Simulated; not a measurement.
# V4, HSE06: a self-consistent calculation at fixed positions

Program: an electronic-structure code (development build), plane waves with its own PAW datasets. The cell is strained, with displaced atoms. It was generated, and needn't be a real material.

## Input

Lengths are in Å, energies in eV and positions fractional. Keys for the starting density, mixing and convergence are left out.

```yaml
crystal:
  lattice:
    - [-1.546824, 4.426871, 1.503973]
    - [1.454645, 1.436636, 4.536701]
    - [1.489206, 1.466308, -1.533645]
  atoms:
    - { symbol: V, position: [0.959713, 0.017966, 0.053543] }
    - { symbol: V, position: [0.498637, 0.493974, 0.99423] }
    - { symbol: V, position: [0.524116, 0.978156, 0.465116] }
    - { symbol: V, position: [0.985509, 0.496301, 0.471108] }
kpoints:
  mp_grid: { grid: [3, 3, 5], shift: [0, 0, 0] }
magnetization:
  spin_polarized: false
scf:
  occupations: { method: fermi_dirac }
hamiltonian:
  pseudopotentials: { kind: paw }
  xc: hse06
basis:
  ecutwfc: 420
```

## Result

The hybrid ran on the mesh above. Its free energy and density were then corrected to a 4×4×7 mesh, by adding the change that a PBE run showed between the two meshes.

- Free energy: -11643.2561 eV per cell, -2910.8140 eV per atom (its zero depends on the PAW datasets)
- Valence electrons: 52
- k-points at the start of the run: 23
- Spin: not polarised

Electrons near each atom are the smooth valence density's integral over a sphere (radii in Å: V 1.40). The spheres may overlap, only waves up to 11 Å⁻¹ are summed, and the values aren't ionic charges.

| Atom | Electrons |
|---|---|
| V 1 | 12.58 |
| V 2 | 12.53 |
| V 3 | 12.58 |
| V 4 | 12.53 |

Long-wave Fourier components of the smooth valence density, as its integral over the cell times exp(-iG·r), in electrons:

| h k l | d, Å | Re | Im |
|---|---|---|---|
| 1 0 0 | 4.238 | -0.26 | 5.02 |
| 0 1 0 | 4.235 | -0.14 | -0.38 |
| 1 1 0 | 4.207 | -0.05 | 0.90 |
| 0 1 -1 | 2.469 | -0.25 | 1.02 |
| 1 -1 0 | 2.452 | -0.16 | 3.80 |
| 0 0 1 | 2.438 | -0.12 | -4.81 |
| 2 1 0 | 2.435 | -0.47 | -0.27 |
| 1 2 0 | 2.433 | 0.01 | -0.29 |
| 1 0 1 | 2.420 | 0.26 | -2.28 |
| 1 1 -1 | 2.142 | 23.4 | 1.03 |
| 1 -1 1 | 2.125 | 23.8 | 1.29 |
| 2 0 0 | 2.119 | 22.8 | 2.30 |
| 0 2 0 | 2.118 | 23.5 | 1.02 |
| 2 2 0 | 2.103 | 23.3 | 3.36 |

This state isn't known to be the ground state.
